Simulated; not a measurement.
# Rh2TbSi2, HSE06: a self-consistent calculation at fixed positions

Program: an electronic-structure code (development build), plane waves with its own PAW datasets. The cell matches entry 1537997 of the Crystallography Open Database, at 1.032 times its volume per atom.

## Input

Lengths are in Å, energies in eV and positions fractional. Keys for the starting density, mixing and convergence are left out.

```yaml
crystal:
  lattice:
    - [-2.04010424, 2.04010424, 5.028248]
    - [2.04010424, -2.04010424, 5.028248]
    - [2.04010424, 2.04010424, -5.028248]
  atoms:
    - { symbol: Rh, position: [0.75, 0.25, 0.5], spin: 1.0 }
    - { symbol: Rh, position: [0.25, 0.75, 0.5], spin: 1.0 }
    - { symbol: Tb, position: [0.0, 0.0, 0.0], spin: 6.0 }
    - { symbol: Si, position: [0.377, 0.377, 0.0] }
    - { symbol: Si, position: [0.623, 0.623, 0.0] }
kpoints:
  mp_grid: { grid: [3, 3, 4], shift: [0, 0, 0] }
magnetization:
  spin_polarized: true
scf:
  occupations: { method: fermi_dirac }
hamiltonian:
  pseudopotentials: { kind: paw }
  xc: hse06
basis:
  ecutwfc: 420
```

## Result

The hybrid ran on the mesh above. Its free energy and density were then corrected to a 5×5×6 mesh, by adding the change that a PBE run showed between the two meshes.

- Free energy: -24033.9418 eV per cell, -4806.7884 eV per atom (its zero depends on the PAW datasets)
- Valence electrons: 61
- Spin: collinear
- Total spin moment of the cell: about 6.1 μB

Electrons near each atom are the smooth valence density's integral over a sphere (radii in Å: Rh 1.40, Tb 1.40, Si 1.40). The spheres may overlap, only waves up to 11 Å⁻¹ are summed, and the values aren't ionic charges. The spin moments are the program's own, from other spheres that don't overlap.

| Atom | Electrons | Spin moment, μB |
|---|---|---|
| Rh 1 | 16.58 | -0.01 |
| Rh 2 | 16.58 | -0.01 |
| Tb 3 | 16.62 | 6.07 |
| Si 4 | 3.82 | -0.01 |
| Si 5 | 3.82 | -0.01 |

Long-wave Fourier components of the smooth valence density, as its integral over the cell times exp(-iG·r), in electrons:

| h k l | d, Å | Re | Im |
|---|---|---|---|
| 1 1 -1 | 5.028 | -13.1 | 0.00 |
| 0 1 0 | 3.781 | 10.8 | 0.00 |
| 0 1 -1 | 3.781 | 10.8 | 0.00 |
| 1 0 0 | 3.781 | 10.8 | 0.00 |
| 1 0 -1 | 3.781 | 10.8 | 0.00 |
| 0 0 1 | 2.885 | -7.85 | 0.00 |
| 1 -1 0 | 2.885 | -7.82 | 0.00 |
| 1 2 -1 | 2.590 | 10.9 | 0.00 |
| 1 2 -2 | 2.590 | 10.9 | 0.00 |
| 2 1 -2 | 2.590 | 10.9 | 0.00 |
| 2 1 -1 | 2.590 | 10.9 | 0.00 |
| 2 2 -2 | 2.514 | 26.6 | 0.00 |
| 0 2 -1 | 2.502 | 27.7 | 0.00 |
| 1 1 0 | 2.502 | 27.7 | 0.00 |

This state isn't known to be the ground state. A hybrid can settle in a wrong state on a partly filled d or f shell, so these values are doubtful.
